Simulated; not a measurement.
# YbAu, r2SCAN: a self-consistent calculation at fixed positions

Program: an electronic-structure code (development build), plane waves with its own PAW datasets. The cell is a known structure type with other elements put in, then strained and with its atoms displaced. It was generated, and needn't be a real material.

## Input

Lengths are in Å, energies in eV and positions fractional. Keys for the starting density, mixing and convergence are left out.

```yaml
crystal:
  lattice:
    - [0.015229, 2.684535, 2.670371]
    - [2.679102, -0.01719, 2.702789]
    - [2.684851, 2.722702, -0.022938]
  atoms:
    - { symbol: Yb, position: [0.014591, 0.015663, 0.995591] }
    - { symbol: Au, position: [0.494201, 0.516492, 0.47] }
kpoints:
  mp_grid: { grid: [6, 6, 6], shift: [0.0, 0.0, 0.0] }
magnetization:
  spin_polarized: false
scf:
  occupations: { method: tetrahedron }
  lower_state_search: standard
hamiltonian:
  pseudopotentials: { kind: paw }
  xc: r2scan
basis:
  ecutwfc: 500
```

## Result

- Free energy: -26969.9252 eV per cell, -13484.9626 eV per atom (its zero depends on the PAW datasets)
- Valence electrons: 43
- k-points at the start of the run: 112
- Spin: not polarised

Electrons near each atom are the smooth valence density's integral over a sphere (radii in Å: Yb 1.40, Au 1.40). The spheres may overlap, only waves up to 11 Å⁻¹ are summed, and the values aren't ionic charges.

| Atom | Electrons |
|---|---|
| Yb 1 | 22.45 |
| Au 2 | 18.26 |

Long-wave Fourier components of the smooth valence density, as the integral over the cell of the density times exp(-iG·r), in electrons:

| h k l | d, Å | Re | Im |
|---|---|---|---|
| 0 0 1 | 3.137 | 4.91 | -1.83 |
| 0 1 0 | 3.128 | 4.69 | -0.40 |
| 1 1 1 | 3.102 | 4.59 | -4.19 |
| 1 0 0 | 3.079 | 4.66 | -1.98 |
| 1 0 1 | 2.712 | 25.8 | 1.39 |
| 1 1 0 | 2.698 | 25.6 | -3.61 |
| 0 1 1 | 2.674 | 25.7 | -0.19 |
| 0 1 -1 | 1.932 | 17.7 | -3.35 |
| 1 1 2 | 1.912 | 17.4 | 0.47 |
| 1 2 1 | 1.903 | 17.3 | -2.78 |
| 1 -1 0 | 1.897 | 17.5 | 0.97 |
| 1 0 -1 | 1.896 | 17.4 | -2.30 |
| 2 1 1 | 1.893 | 17.1 | -1.81 |
| 1 0 2 | 1.645 | 4.96 | -2.23 |

This state isn't known to be the ground state.
